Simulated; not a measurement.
# Rb2Y2Cd2Se6, PBE: a self-consistent calculation at fixed positions

Program: an electronic-structure code (development build), plane waves with its own PAW datasets. The cell is a known structure type with other elements put in, then strained and with its atoms displaced. It was generated, and needn't be a real material.

## Input

Lengths are in Å, energies in eV and positions fractional. Keys for the starting density, mixing and convergence are left out.

```yaml
crystal:
  lattice:
    - [4.240526, 0.007653, -0.002267]
    - [2.105983, -7.948286, -0.014703]
    - [0.005918, -0.018981, -11.071862]
  atoms:
    - { symbol: Rb, position: [0.745608, 0.50177, 0.76068] }
    - { symbol: Rb, position: [0.231384, 0.487361, 0.238124] }
    - { symbol: "Y", position: [0.029859, 0.012942, 0.016302] }
    - { symbol: "Y", position: [0.975428, 0.005404, 0.5045] }
    - { symbol: Cd, position: [0.463423, 0.098525, 0.76268] }
    - { symbol: Cd, position: [0.578469, 0.90141, 0.244751] }
    - { symbol: Se, position: [0.343943, 0.233315, 0.946109] }
    - { symbol: Se, position: [0.599598, 0.766062, 0.458545] }
    - { symbol: Se, position: [0.660304, 0.725731, 0.052847] }
    - { symbol: Se, position: [0.448589, 0.22392, 0.552463] }
    - { symbol: Se, position: [0.018682, 0.892751, 0.765833] }
    - { symbol: Se, position: [0.958798, 0.096981, 0.240082] }
kpoints:
  mp_grid: { grid: [5, 3, 2], shift: [0.0, 0.0, 0.5] }
magnetization:
  spin_polarized: false
scf:
  occupations: { method: fermi_dirac }
  lower_state_search: "off"
hamiltonian:
  pseudopotentials: { kind: paw }
  xc: pbe
basis:
  ecutwfc: 420
```

## Result

- Free energy: -63569.9902 eV per cell, -5297.4992 eV per atom (its zero depends on the PAW datasets)
- Energy extrapolated to zero smearing: -63569.9902 eV per cell
- Valence electrons: 176
- k-points at the start of the run: 15
- Spin: not polarised

Electrons near each atom are the smooth valence density's integral over a sphere (radii in Å: Rb 1.40, Y 1.40, Cd 1.40, Se 1.40). The spheres may overlap, only waves up to 11 Å⁻¹ are summed, and the values aren't ionic charges.

| Atom | Electrons |
|---|---|
| Rb 1 | 7.44 |
| Rb 2 | 7.44 |
| Y 3 | 8.90 |
| Y 4 | 8.84 |
| Cd 5 | 19.02 |
| Cd 6 | 18.90 |
| Se 7 | 15.28 |
| Se 8 | 15.06 |
| Se 9 | 15.01 |
| Se 10 | 15.19 |
| Se 11 | 15.10 |
| Se 12 | 15.22 |

Long-wave Fourier components of the smooth valence density, as its integral over the cell times exp(-iG·r), in electrons:

| h k l | d, Å | Re | Im |
|---|---|---|---|
| 0 0 1 | 11.072 | 5.43 | 0.30 |
| 0 1 0 | 7.952 | 61.4 | -0.68 |
| 0 1 1 | 6.469 | 18.9 | -0.61 |
| 0 1 -1 | 6.448 | -22.7 | -1.38 |
| 0 0 2 | 5.536 | -13.6 | -1.15 |
| 0 1 2 | 4.551 | -17.6 | 1.58 |
| 0 1 -2 | 4.536 | -19.7 | -1.55 |
| 1 0 0 | 4.101 | -26.7 | 9.14 |
| 1 1 0 | 4.094 | -30.5 | 4.62 |
| 0 2 0 | 3.976 | -7.34 | -8.36 |
| 1 0 1 | 3.846 | 23.2 | -9.18 |
| 1 0 -1 | 3.845 | -6.15 | -1.78 |
| 1 1 1 | 3.842 | -24.8 | -5.24 |
| 1 1 -1 | 3.837 | 13.0 | -5.71 |

This state isn't known to be the ground state.
